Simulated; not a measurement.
# VSe6CdP2, PBE: a self-consistent calculation at fixed positions

Program: an electronic-structure code (development build), plane waves with its own PAW datasets. The cell is a known structure type with other elements put in, then strained and with its atoms displaced. It was generated, and needn't be a real material.

## Input

Lengths are in Å, energies in eV and positions fractional. Keys for the starting density, mixing and convergence are left out.

```yaml
crystal:
  lattice:
    - [6.304615, 0.04174, -0.000158]
    - [3.116031, -5.473151, -0.136606]
    - [2.009243, -0.152295, -6.903915]
  atoms:
    - { symbol: V, position: [0.313986, 0.379556, 0.989918] }
    - { symbol: Se, position: [0.380116, 0.661057, 0.734563] }
    - { symbol: Se, position: [0.953129, 0.643515, 0.269014] }
    - { symbol: Cd, position: [0.689918, 0.643485, 0.990048] }
    - { symbol: Se, position: [0.743186, 0.041167, 0.738604] }
    - { symbol: Se, position: [0.239893, 0.037038, 0.242537] }
    - { symbol: P, position: [0.060515, 0.003057, 0.838386] }
    - { symbol: P, position: [0.950863, 0.020234, 0.160256] }
    - { symbol: Se, position: [0.565879, 0.332181, 0.257822] }
    - { symbol: Se, position: [0.104788, 0.313299, 0.748938] }
kpoints:
  mp_grid: { grid: [4, 4, 3], shift: [0.0, 0.0, 0.0] }
magnetization:
  spin_polarized: true
scf:
  occupations: { method: gaussian, width: 0.0114 }
hamiltonian:
  pseudopotentials: { kind: paw }
  xc: pbe
basis:
  ecutwfc: 420
```

## Result

- Free energy: -45495.1636 eV per cell, -4549.5164 eV per atom (its zero depends on the PAW datasets)
- Energy extrapolated to zero smearing: -45495.1636 eV per cell
- Valence electrons: 139
- k-points at the start of the run: 26
- Spin: collinear
- Total spin moment of the cell: about 3.0 μB

Electrons near each atom are the smooth valence density's integral over a sphere (radii in Å: V 1.40, Se 1.40, Cd 1.40, P 1.39). The spheres may overlap, only waves up to 11 Å⁻¹ are summed, and the values aren't ionic charges. The spin moments are the program's own, from other spheres that don't overlap.

| Atom | Electrons | Spin moment, μB |
|---|---|---|
| V 1 | 12.06 | 2.19 |
| Se 2 | 15.16 | 0.00 |
| Se 3 | 14.97 | 0.00 |
| Cd 4 | 18.60 | 0.02 |
| Se 5 | 15.04 | -0.01 |
| Se 6 | 15.14 | 0.00 |
| P 7 | 5.31 | 0.03 |
| P 8 | 5.00 | 0.02 |
| Se 9 | 15.02 | 0.00 |
| Se 10 | 15.26 | 0.00 |

Long-wave Fourier components of the smooth valence density, as its integral over the cell times exp(-iG·r), in electrons:

| h k l | d, Å | Re | Im |
|---|---|---|---|
| 0 0 1 | 6.898 | 29.8 | 1.92 |
| 0 1 0 | 5.489 | -13.1 | -3.50 |
| 1 0 0 | 5.360 | -2.36 | -2.69 |
| 1 1 0 | 5.242 | -4.17 | 0.36 |
| 1 1 1 | 4.839 | -8.37 | -1.65 |
| 1 0 1 | 4.784 | -5.79 | 2.51 |
| 0 1 1 | 4.401 | -13.2 | 5.22 |
| 0 1 -1 | 4.196 | -12.2 | 2.42 |
| 1 0 -1 | 3.836 | -7.87 | 5.55 |
| 1 1 -1 | 3.724 | -9.86 | -11.9 |
| 0 0 2 | 3.449 | -48.1 | 1.70 |
| 1 1 2 | 3.314 | -14.1 | -13.1 |
| 1 0 2 | 3.251 | -13.2 | 13.8 |
| 1 -1 0 | 3.168 | 22.5 | -0.14 |

This state isn't known to be the ground state.
